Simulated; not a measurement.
# As, PBE: a self-consistent calculation at fixed positions

Program: an electronic-structure code (development build), plane waves with its own PAW datasets. The system is an isolated atom, molecule or cluster in a periodic box.

## Input

Lengths are in Å, energies in eV and positions fractional. Keys for the starting density, mixing and convergence are left out.

```yaml
crystal:
  lattice:
    - [9.012894, 0.0, 0.0]
    - [0.0, 6.724713, 0.0]
    - [0.0, 0.0, 6.826946]
  atoms:
    - { symbol: As, position: [0.782672, 0.042262, 0.267469] }
kpoints:
  mp_grid: { grid: [1, 1, 1], shift: [0.0, 0.0, 0.0] }
magnetization:
  spin_polarized: false
scf:
  occupations: { method: fermi_dirac }
  lower_state_search: "off"
hamiltonian:
  pseudopotentials: { kind: paw }
  xc: pbe
basis:
  ecutwfc: 420
```

## Result

- Free energy: -4851.8245 eV per cell, -4851.8245 eV per atom (its zero depends on the PAW datasets)
- Energy extrapolated to zero smearing: -4851.6167 eV per cell
- Valence electrons: 15
- k-points at the start of the run: 1
- Spin: not polarised

Electrons near each atom are the smooth valence density's integral over a sphere (radii in Å: As 1.40). The spheres may overlap, only waves up to 11 Å⁻¹ are summed, and the values aren't ionic charges.

| Atom | Electrons |
|---|---|
| As 1 | 13.44 |

Long-wave Fourier components of the smooth valence density, as its integral over the cell times exp(-iG·r), in electrons:

| h k l | d, Å | Re | Im |
|---|---|---|---|
| 1 0 0 | 9.013 | 2.88 | 13.9 |
| 0 0 1 | 6.827 | -1.49 | -13.5 |
| 0 1 0 | 6.725 | 13.1 | -3.56 |
| 1 0 1 | 5.442 | 12.3 | -4.00 |
| 1 0 -1 | 5.442 | -12.9 | 1.23 |
| 1 1 0 | 5.390 | 5.85 | 11.5 |
| 1 -1 0 | 5.390 | -0.78 | 12.9 |
| 0 1 1 | 4.791 | -4.57 | -11.6 |
| 0 1 -1 | 4.791 | 1.93 | 12.3 |
| 2 0 0 | 4.506 | -11.1 | 4.85 |
| 1 1 1 | 4.230 | 9.95 | -6.52 |
| 1 1 -1 | 4.230 | -11.1 | 4.20 |
| 1 -1 1 | 4.230 | 11.9 | -0.59 |
| 1 -1 -1 | 4.230 | -11.7 | -2.01 |

This state isn't known to be the ground state.
